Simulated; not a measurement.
# Li4BrCu, RPBE: a self-consistent calculation at fixed positions

Program: an electronic-structure code (development build), plane waves with its own PAW datasets. The cell is a known structure type with other elements put in, at an estimated volume. It was generated, and needn't be a real material.

## Input

Lengths are in Å, energies in eV and positions fractional. Keys for the starting density, mixing and convergence are left out.

```yaml
crystal:
  lattice:
    - [0.0, 4.702835, 0.0]
    - [4.702835, 0.0, 0.0]
    - [2.351418, 2.351418, -4.415485]
  atoms:
    - { symbol: Li, position: [0.63705, 0.62495, 0.24778] }
    - { symbol: Li, position: [0.37505, 0.88483, 0.75222] }
    - { symbol: Li, position: [0.11517, 0.12727, 0.24778] }
    - { symbol: Li, position: [0.87273, 0.36295, 0.75222] }
    - { symbol: Br, position: [0.75, 0.25, 0.5] }
    - { symbol: Cu, position: [0.5, 0.5, 0.0] }
kpoints:
  mp_grid: { grid: [4, 4, 4], shift: [0.0, 0.0, 0.5] }
magnetization:
  spin_polarized: false
scf:
  occupations: { method: cold, width: 0.0157 }
  lower_state_search: "off"
hamiltonian:
  pseudopotentials: { kind: paw }
  xc: rpbe
basis:
  ecutwfc: 420
```

## Result

- Free energy: -10237.8156 eV per cell, -1706.3026 eV per atom (its zero depends on the PAW datasets)
- Energy extrapolated to zero smearing: -10237.8156 eV per cell
- Valence electrons: 38
- k-points at the start of the run: 12
- Spin: not polarised

Electrons near each atom are the smooth valence density's integral over a sphere (radii in Å: Li 1.40, Br 1.40, Cu 1.40). The spheres may overlap, only waves up to 11 Å⁻¹ are summed, and the values aren't ionic charges.

| Atom | Electrons |
|---|---|
| Li 1 | 3.65 |
| Li 2 | 3.65 |
| Li 3 | 3.65 |
| Li 4 | 3.65 |
| Br 5 | 6.54 |
| Cu 6 | 18.60 |

Long-wave Fourier components of the smooth valence density, as its integral over the cell times exp(-iG·r), in electrons:

| h k l | d, Å | Re | Im |
|---|---|---|---|
| 0 0 1 | 4.415 | 12.2 | 0.00 |
| 0 1 0 | 4.151 | -16.3 | -4.65 |
| 0 1 1 | 4.151 | -16.3 | 4.65 |
| 1 0 0 | 4.151 | -16.3 | 4.65 |
| 1 0 1 | 4.151 | -16.3 | -4.65 |
| 1 1 1 | 3.325 | 11.7 | 0.00 |
| 1 -1 0 | 3.325 | 11.7 | 0.00 |
| 1 1 0 | 2.656 | 16.0 | -6.90 |
| 1 1 2 | 2.656 | 16.0 | 6.90 |
| 1 -1 1 | 2.656 | 16.0 | -6.90 |
| 1 -1 -1 | 2.656 | 16.0 | 6.90 |
| 0 1 2 | 2.495 | -13.4 | -1.81 |
| 0 1 -1 | 2.495 | -13.4 | 1.81 |
| 1 0 2 | 2.495 | -13.4 | 1.81 |

This state isn't known to be the ground state.
